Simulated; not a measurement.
# W2Se, r2SCAN with spin-orbit coupling: a self-consistent calculation at fixed positions

Program: an electronic-structure code (development build), plane waves with its own PAW datasets. The cell is a known structure type with other elements put in, then strained and with its atoms displaced. It was generated, and needn't be a real material.

## Input

Lengths are in Å, energies in eV and positions fractional. Keys for the starting density, mixing and convergence are left out.

```yaml
crystal:
  lattice:
    - [-0.022439, 3.190936, 3.181106]
    - [3.170774, 0.001725, 3.156943]
    - [3.167513, 3.163512, 0.004985]
  atoms:
    - { symbol: W, position: [0.253626, 0.222303, 0.269475], spin: 1, spin_axis: [0.70755, 0.70666, 0.00111] }
    - { symbol: W, position: [0.757717, 0.732342, 0.756405], spin: -1, spin_axis: [0.70755, 0.70666, 0.00111] }
    - { symbol: Se, position: [0.002169, 0.001969, 0.021316] }
kpoints:
  mp_grid: { grid: [5, 5, 5], shift: [0.0, 0.0, 0.0] }
magnetization:
  noncollinear: true
  spin_orbit: true
scf:
  occupations: { method: fermi_dirac }
hamiltonian:
  pseudopotentials: { kind: paw_fr }
  xc: r2scan
basis:
  ecutwfc: 500
```

## Result

- Free energy: -26215.8103 eV per cell, -8738.6034 eV per atom (its zero depends on the PAW datasets)
- Energy extrapolated to zero smearing: -26215.7486 eV per cell
- Valence electrons: 44
- k-points at the start of the run: 125
- Spin: spinor wavefunctions
- Total spin moment of the cell: about (0.0, 0.0, 0.0) μB

Electrons near each atom are the smooth valence density's integral over a sphere (radii in Å: W 1.40, Se 1.40). The spheres may overlap, only waves up to 11 Å⁻¹ are summed, and the values aren't ionic charges. The spin moments are the program's own, under a smooth weight round each atom that overlaps its neighbours', so an atom can show some of a neighbour's spin and they needn't add up to the total.

| Atom | Electrons | Spin moment (x, y, z), μB |
|---|---|---|
| W 1 | 12.13 | 0.51, 0.50, 0.00 |
| W 2 | 12.14 | -0.51, -0.51, 0.00 |
| Se 3 | 15.29 | 0.00, 0.00, 0.00 |

Long-wave Fourier components of the smooth valence density, as its integral over the cell times exp(-iG·r), in electrons:

| h k l | d, Å | Re | Im |
|---|---|---|---|
| 1 0 0 | 3.694 | 12.3 | -0.17 |
| 1 1 1 | 3.659 | 11.8 | -1.92 |
| 0 1 0 | 3.657 | 12.6 | -0.07 |
| 0 0 1 | 3.652 | 11.2 | -1.54 |
| 0 1 1 | 3.180 | -4.40 | -2.63 |
| 1 0 1 | 3.176 | -4.30 | 0.15 |
| 1 1 0 | 3.166 | -4.16 | -1.96 |
| 1 -1 0 | 2.256 | 18.3 | -1.75 |
| 2 1 1 | 2.253 | 18.3 | -1.60 |
| 1 0 -1 | 2.251 | 18.3 | 1.49 |
| 1 1 2 | 2.238 | 17.9 | -3.04 |
| 1 2 1 | 2.237 | 18.0 | 0.14 |
| 0 1 -1 | 2.232 | 17.9 | 3.17 |
| 1 -1 -1 | 1.926 | 7.17 | 1.04 |

This state isn't known to be the ground state.
